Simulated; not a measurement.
# Sc2Ga2Ni4, a composed functional +U: a self-consistent calculation at fixed positions

Program: an electronic-structure code (development build), plane waves with its own PAW datasets. The cell is a slab in vacuum. It was generated, and needn't be a real material.

## Input

Lengths are in Å, energies in eV and positions fractional. Keys for the starting density, mixing and convergence are left out.

```yaml
crystal:
  lattice:
    - [4.240363, 0.0, 0.0]
    - [2.087186, -3.620923, 0.0]
    - [0.0, 0.0, 23.27844453]
  atoms:
    - { symbol: Sc, position: [0.621108, 0.678714, 0.39943247] }
    - { symbol: Sc, position: [0.051638, 0.898908, 0.5490834] }
    - { symbol: Ga, position: [0.241465, 0.335136, 0.47633651] }
    - { symbol: Ga, position: [0.60185, 0.646309, 0.63485533] }
    - { symbol: Ni, position: [0.332949, 0.301679, 0.36514467] }
    - { symbol: Ni, position: [0.621134, 0.678295, 0.51301338] }
    - { symbol: Ni, position: [0.891357, 0.02299, 0.4394582] }
    - { symbol: Ni, position: [0.307412, 0.284451, 0.59811187] }
kpoints:
  mp_grid: { grid: [5, 5, 1], shift: [0.0, 0.5, 0.0] }
magnetization:
  spin_polarized: false
scf:
  occupations: { method: fermi_dirac, width: 0.0906 }
  lower_state_search: "off"
hamiltonian:
  pseudopotentials: { kind: paw }
  xc:
    exchange: { pbe: { weight: 1.0, kappa: 1.228, mu: 0.1816 } }
    correlation: pbe
  hubbard: { projectors: atomic, sites: [{ species: Ni, l: d, u_eff: 6.9 }] }
efield:
  axis: 3
  dipole_correction: true
basis:
  ecutwfc: 420
```

## Result

- Free energy: -35088.7883 eV per cell, -4386.0985 eV per atom (its zero depends on the PAW datasets)
- Energy extrapolated to zero smearing: -35088.7262 eV per cell
- Valence electrons: 120
- k-points at the start of the run: 13
- Spin: not polarised

Electrons near each atom are the smooth valence density's integral over a sphere (radii in Å: Sc 1.40, Ga 1.40, Ni 1.38). The spheres may overlap, only waves up to 11 Å⁻¹ are summed, and the values aren't ionic charges.

| Atom | Electrons |
|---|---|
| Sc 1 | 9.72 |
| Sc 2 | 9.83 |
| Ga 3 | 12.31 |
| Ga 4 | 11.80 |
| Ni 5 | 17.60 |
| Ni 6 | 17.94 |
| Ni 7 | 17.89 |
| Ni 8 | 17.70 |

Eigenvalues of the Hubbard occupation matrices (for one spin):

- Ni 5 3d: 0.93 0.94 0.94 0.95 0.95
- Ni 6 3d: 0.92 0.92 0.94 0.94 0.95
- Ni 7 3d: 0.92 0.93 0.94 0.94 0.95
- Ni 8 3d: 0.92 0.93 0.94 0.94 0.95

Long-wave Fourier components of the smooth valence density, as the integral over the cell of the density times exp(-iG·r), in electrons:

| h k l | d, Å | Re | Im |
|---|---|---|---|
| 0 0 1 | 23.278 | -101 | -3.62 |
| 0 0 2 | 11.639 | 56.1 | 5.27 |
| 0 0 3 | 7.760 | -8.73 | -4.53 |
| 0 0 4 | 5.820 | -18.6 | 2.82 |
| 0 0 5 | 4.656 | 19.0 | -2.25 |
| 0 0 6 | 3.880 | -2.04 | 3.77 |
| 1 0 0 | 3.674 | -17.6 | -8.63 |
| 1 1 0 | 3.645 | -18.1 | 2.86 |
| 1 0 1 | 3.629 | 10.4 | 1.58 |
| 1 0 -1 | 3.629 | 12.7 | 8.63 |
| 0 1 0 | 3.621 | -7.91 | -7.26 |
| 1 1 1 | 3.601 | 24.1 | -1.77 |
| 1 1 -1 | 3.601 | 2.22 | -1.38 |
| 0 1 1 | 3.578 | -4.22 | -0.74 |

This state isn't known to be the ground state. Spin polarisation was switched off, and a magnetic state may lie much lower.
